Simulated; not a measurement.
# YbP, PBE: a self-consistent calculation at fixed positions

Program: an electronic-structure code (development build), plane waves with its own PAW datasets. The cell is a known structure type with other elements put in, then strained and with its atoms displaced. It was generated, and needn't be a real material.

## Input

Lengths are in Å, energies in eV and positions fractional. Keys for the starting density, mixing and convergence are left out.

```yaml
crystal:
  lattice:
    - [0.052126, 2.865777, 2.803356]
    - [2.833142, 0.072933, 2.782548]
    - [2.891529, 2.903357, 0.014546]
  atoms:
    - { symbol: Yb, position: [0.970041, 0.099144, 0.969282] }
    - { symbol: P, position: [0.54404, 0.510003, 0.428359] }
kpoints:
  mp_grid: { grid: [6, 6, 6], shift: [0.0, 0.5, 0.5] }
magnetization:
  spin_polarized: false
scf:
  occupations: { method: fermi_dirac }
  lower_state_search: "off"
hamiltonian:
  pseudopotentials: { kind: paw }
  xc: pbe
basis:
  ecutwfc: 420
```

## Result

- Free energy: -14552.7476 eV per cell, -7276.3738 eV per atom (its zero depends on the PAW datasets)
- Energy extrapolated to zero smearing: -14552.6752 eV per cell
- Valence electrons: 29
- k-points at the start of the run: 108
- Spin: not polarised

Electrons near each atom are the smooth valence density's integral over a sphere (radii in Å: Yb 1.40, P 1.39). The spheres may overlap, only waves up to 11 Å⁻¹ are summed, and the values aren't ionic charges.

| Atom | Electrons |
|---|---|
| Yb 1 | 22.09 |
| P 2 | 4.60 |

Long-wave Fourier components of the smooth valence density, as its integral over the cell times exp(-iG·r), in electrons:

| h k l | d, Å | Re | Im |
|---|---|---|---|
| 1 1 1 | 3.312 | 14.6 | -4.42 |
| 0 0 1 | 3.289 | 14.9 | 2.32 |
| 1 0 0 | 3.233 | 14.7 | 3.82 |
| 0 1 0 | 3.202 | 11.7 | -9.83 |
| 1 0 1 | 2.846 | 16.3 | 6.18 |
| 0 1 1 | 2.835 | 15.8 | -5.94 |
| 1 1 0 | 2.785 | 15.6 | -7.09 |
| 1 1 2 | 2.049 | 12.4 | -0.39 |
| 2 1 1 | 2.003 | 12.1 | -0.68 |
| 1 0 -1 | 1.989 | 12.0 | -0.24 |
| 1 2 1 | 1.984 | 7.88 | -8.90 |
| 0 1 -1 | 1.978 | 8.27 | -8.66 |
| 1 -1 0 | 1.971 | 8.29 | 8.38 |
| 2 1 2 | 1.737 | 9.97 | 1.37 |

This state isn't known to be the ground state.
